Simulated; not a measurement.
# Cd2La4Ni4, r2SCAN with spin-orbit coupling: a self-consistent calculation at fixed positions

Program: an electronic-structure code (development build), plane waves with its own PAW datasets. The cell is a known structure type with other elements put in, then strained and with its atoms displaced. It was generated, and needn't be a real material.

## Input

Lengths are in Å, energies in eV and positions fractional. Keys for the starting density, mixing and convergence are left out.

```yaml
crystal:
  lattice:
    - [7.449368, -0.160097, -0.199427]
    - [-0.160097, 7.868977, 0.080801]
    - [-0.100481, 0.040711, 3.697986]
  atoms:
    - { symbol: Cd, position: [0.000787, 0.002416, 0.007885] }
    - { symbol: Cd, position: [0.492419, 0.507665, 0.000484] }
    - { symbol: La, position: [0.180766, 0.666314, 0.496775] }
    - { symbol: La, position: [0.338087, 0.186516, 0.499313] }
    - { symbol: La, position: [0.826998, 0.325929, 0.534388] }
    - { symbol: La, position: [0.683561, 0.816471, 0.508083] }
    - { symbol: Ni, position: [0.373593, 0.873305, 0.993703] }
    - { symbol: Ni, position: [0.123229, 0.377982, 0.024723] }
    - { symbol: Ni, position: [0.613056, 0.10177, 0.014114] }
    - { symbol: Ni, position: [0.883443, 0.639231, 0.016883] }
kpoints:
  mp_grid: { grid: [3, 3, 5], shift: [0.0, 0.5, 0.0] }
magnetization:
  noncollinear: true
  spin_orbit: true
scf:
  occupations: { method: fermi_dirac, width: 0.0295 }
hamiltonian:
  pseudopotentials: { kind: paw_fr }
  xc: r2scan
basis:
  ecutwfc: 500
```

## Result

- Free energy: -64900.8737 eV per cell, -6490.0874 eV per atom (its zero depends on the PAW datasets)
- Energy extrapolated to zero smearing: -64900.8650 eV per cell
- Valence electrons: 156
- k-points at the start of the run: 23
- Spin: spinor wavefunctions, with every site's spin moment under 0.01 μB

Electrons near each atom are the smooth valence density's integral over a sphere (radii in Å: Cd 1.40, La 1.40, Ni 1.38). The spheres may overlap, only waves up to 11 Å⁻¹ are summed, and the values aren't ionic charges.

| Atom | Electrons |
|---|---|
| Cd 1 | 18.81 |
| Cd 2 | 18.87 |
| La 3 | 8.34 |
| La 4 | 8.30 |
| La 5 | 8.27 |
| La 6 | 8.31 |
| Ni 7 | 17.63 |
| Ni 8 | 17.67 |
| Ni 9 | 17.67 |
| Ni 10 | 17.66 |

Long-wave Fourier components of the smooth valence density, as its integral over the cell times exp(-iG·r), in electrons:

| h k l | d, Å | Re | Im |
|---|---|---|---|
| 0 1 0 | 7.862 | 0.89 | 3.65 |
| 1 0 0 | 7.437 | -0.39 | -2.18 |
| 1 -1 0 | 5.517 | -3.64 | 3.27 |
| 1 1 0 | 5.296 | -7.55 | 2.89 |
| 0 2 0 | 3.931 | 18.9 | -1.29 |
| 2 0 0 | 3.718 | 21.6 | 2.52 |
| 0 0 1 | 3.693 | 68.3 | -4.13 |
| 1 -2 0 | 3.536 | -28.8 | -1.90 |
| 1 2 0 | 3.418 | 21.7 | 1.19 |
| 2 -1 0 | 3.416 | 27.1 | -0.12 |
| 1 0 -1 | 3.380 | 0.67 | 0.38 |
| 0 1 1 | 3.369 | 2.08 | 4.32 |
| 0 1 -1 | 3.318 | 3.67 | 2.37 |
| 2 1 0 | 3.309 | -25.0 | -2.68 |

This state isn't known to be the ground state.
